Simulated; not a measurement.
# Cd4Ag6V2, r2SCAN: a self-consistent calculation at fixed positions

Program: an electronic-structure code (development build), plane waves with its own PAW datasets. The cell is a known structure type with other elements put in, at an estimated volume. It was generated, and needn't be a real material.

## Input

Lengths are in Å, energies in eV and positions fractional. Keys for the starting density, mixing and convergence are left out.

```yaml
crystal:
  lattice:
    - [3.890743, 4.424821, 0.0]
    - [3.890743, -4.424821, 0.0]
    - [1.35558, 0.0, -7.208686]
  atoms:
    - { symbol: Cd, position: [0.3895, 0.1007, 0.71] }
    - { symbol: Cd, position: [0.8993, 0.6105, 0.79] }
    - { symbol: Cd, position: [0.6105, 0.8993, 0.29] }
    - { symbol: Cd, position: [0.1007, 0.3895, 0.21] }
    - { symbol: Ag, position: [0.1715, 0.0771, 0.0307] }
    - { symbol: Ag, position: [0.9229, 0.8285, 0.4693] }
    - { symbol: Ag, position: [0.8285, 0.9229, 0.9693] }
    - { symbol: Ag, position: [0.0771, 0.1715, 0.5307] }
    - { symbol: Ag, position: [0.7905, 0.2095, 0.75] }
    - { symbol: Ag, position: [0.2095, 0.7905, 0.25] }
    - { symbol: V, position: [0.3736, 0.6264, 0.75] }
    - { symbol: V, position: [0.6264, 0.3736, 0.25] }
kpoints:
  mp_grid: { grid: [3, 3, 3], shift: [0.0, 0.0, 0.5] }
magnetization:
  spin_polarized: false
scf:
  occupations: { method: fermi_dirac }
  lower_state_search: "off"
hamiltonian:
  pseudopotentials: { kind: paw }
  xc: r2scan
basis:
  ecutwfc: 500
```

## Result

- Free energy: -84511.9901 eV per cell, -7042.6658 eV per atom (its zero depends on the PAW datasets)
- Energy extrapolated to zero smearing: -84511.8480 eV per cell
- Valence electrons: 220
- k-points at the start of the run: 10
- Spin: not polarised

Electrons near each atom are the smooth valence density's integral over a sphere (radii in Å: Cd 1.40, Ag 1.40, V 1.40). The spheres may overlap, only waves up to 11 Å⁻¹ are summed, and the values aren't ionic charges.

| Atom | Electrons |
|---|---|
| Cd 1 | 19.05 |
| Cd 2 | 19.05 |
| Cd 3 | 19.05 |
| Cd 4 | 19.05 |
| Ag 5 | 18.69 |
| Ag 6 | 18.69 |
| Ag 7 | 18.69 |
| Ag 8 | 18.69 |
| Ag 9 | 18.71 |
| Ag 10 | 18.71 |
| V 11 | 11.55 |
| V 12 | 11.55 |

Long-wave Fourier components of the smooth valence density, as its integral over the cell times exp(-iG·r), in electrons:

| h k l | d, Å | Re | Im |
|---|---|---|---|
| 0 1 0 | 5.786 | 39.8 | 0.00 |
| 1 0 0 | 5.786 | 39.8 | 0.00 |
| 0 1 1 | 4.856 | 16.6 | 0.00 |
| 1 0 1 | 4.856 | -16.6 | 0.00 |
| 1 -1 0 | 4.425 | 8.20 | 0.00 |
| 0 1 -1 | 4.233 | -16.4 | 0.00 |
| 1 0 -1 | 4.233 | 16.4 | 0.00 |
| 1 1 0 | 3.824 | -12.8 | 0.00 |
| 1 -1 1 | 3.771 | 18.4 | 0.00 |
| 1 -1 -1 | 3.771 | -18.4 | 0.00 |
| 0 0 2 | 3.604 | -47.0 | 0.00 |
| 0 1 2 | 3.272 | 7.83 | 0.00 |
| 1 0 2 | 3.272 | 7.83 | 0.00 |
| 1 1 2 | 2.904 | -14.4 | 0.00 |

This state isn't known to be the ground state.
